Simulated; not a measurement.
# Se4Ga2Cd, a composed functional: a self-consistent calculation at fixed positions

Program: an electronic-structure code (development build), plane waves with its own PAW datasets. The cell is strained, with displaced atoms. It was generated, and needn't be a real material.

## Input

Lengths are in Å, energies in eV and positions fractional. Keys for the starting density, mixing and convergence are left out.

```yaml
crystal:
  lattice:
    - [-0.013313, 5.642082, 7.4e-05]
    - [5.654987, -0.013313, -0.025684]
    - [2.84483, 2.814316, -5.299935]
  atoms:
    - { symbol: Se, position: [0.386109, 0.37152, 0.72639] }
    - { symbol: Se, position: [0.586978, 0.130384, 0.2792] }
    - { symbol: Se, position: [0.843937, 0.877963, 0.731804] }
    - { symbol: Se, position: [0.125586, 0.649979, 0.219987] }
    - { symbol: Ga, position: [0.79669, 0.275405, 0.454156] }
    - { symbol: Ga, position: [0.505779, 0.549388, 0.963144] }
    - { symbol: Cd, position: [0.004574, 0.01277, 0.031152] }
kpoints:
  mp_grid: { grid: [2, 2, 2], shift: [0, 0, 0] }
magnetization:
  spin_polarized: false
scf:
  occupations: { method: cold, width: 0.0414 }
hamiltonian:
  pseudopotentials: { kind: paw }
  xc:
    exchange: hjs_pbesol
    correlation: pbesol
    exx: { coeff: 0.165, omega: 0.177 }
basis:
  ecutwfc: 420
```

## Result

The hybrid ran on the mesh above. Its free energy and density were then corrected to a 4×4×4 mesh, by adding the change that a PBEsol run showed between the two meshes.

- Free energy: -37437.5575 eV per cell, -5348.2225 eV per atom (its zero depends on the PAW datasets)
- Valence electrons: 110
- k-points at the start of the run: 8
- Spin: not polarised

Electrons near each atom are the smooth valence density's integral over a sphere (radii in Å: Se 1.40, Ga 1.40, Cd 1.40). The spheres may overlap, only waves up to 11 Å⁻¹ are summed, and the values aren't ionic charges.

| Atom | Electrons |
|---|---|
| Se 1 | 15.18 |
| Se 2 | 15.09 |
| Se 3 | 15.32 |
| Se 4 | 15.47 |
| Ga 5 | 12.39 |
| Ga 6 | 12.35 |
| Cd 7 | 19.18 |

Long-wave Fourier components of the smooth valence density, as its integral over the cell times exp(-iG·r), in electrons:

| h k l | d, Å | Re | Im |
|---|---|---|---|
| 0 0 1 | 5.287 | 13.4 | -3.63 |
| 0 1 1 | 5.005 | 2.36 | 10.6 |
| 1 0 1 | 4.978 | 5.32 | -20.6 |
| 1 0 0 | 4.978 | 4.28 | 10.2 |
| 0 1 0 | 4.968 | 6.31 | -8.12 |
| 1 -1 0 | 4.003 | 15.5 | 1.11 |
| 1 1 1 | 3.985 | 15.4 | -8.51 |
| 1 -1 -1 | 3.202 | 34.4 | -43.9 |
| 1 1 2 | 3.192 | 38.6 | -48.1 |
| 1 -1 1 | 3.182 | 22.1 | 47.9 |
| 1 1 0 | 3.172 | 29.0 | 36.0 |
| 0 1 2 | 3.003 | 10.9 | -10.8 |
| 1 0 2 | 2.989 | 0.16 | -5.93 |
| 1 0 -1 | 2.989 | 7.19 | -4.72 |

This state isn't known to be the ground state.
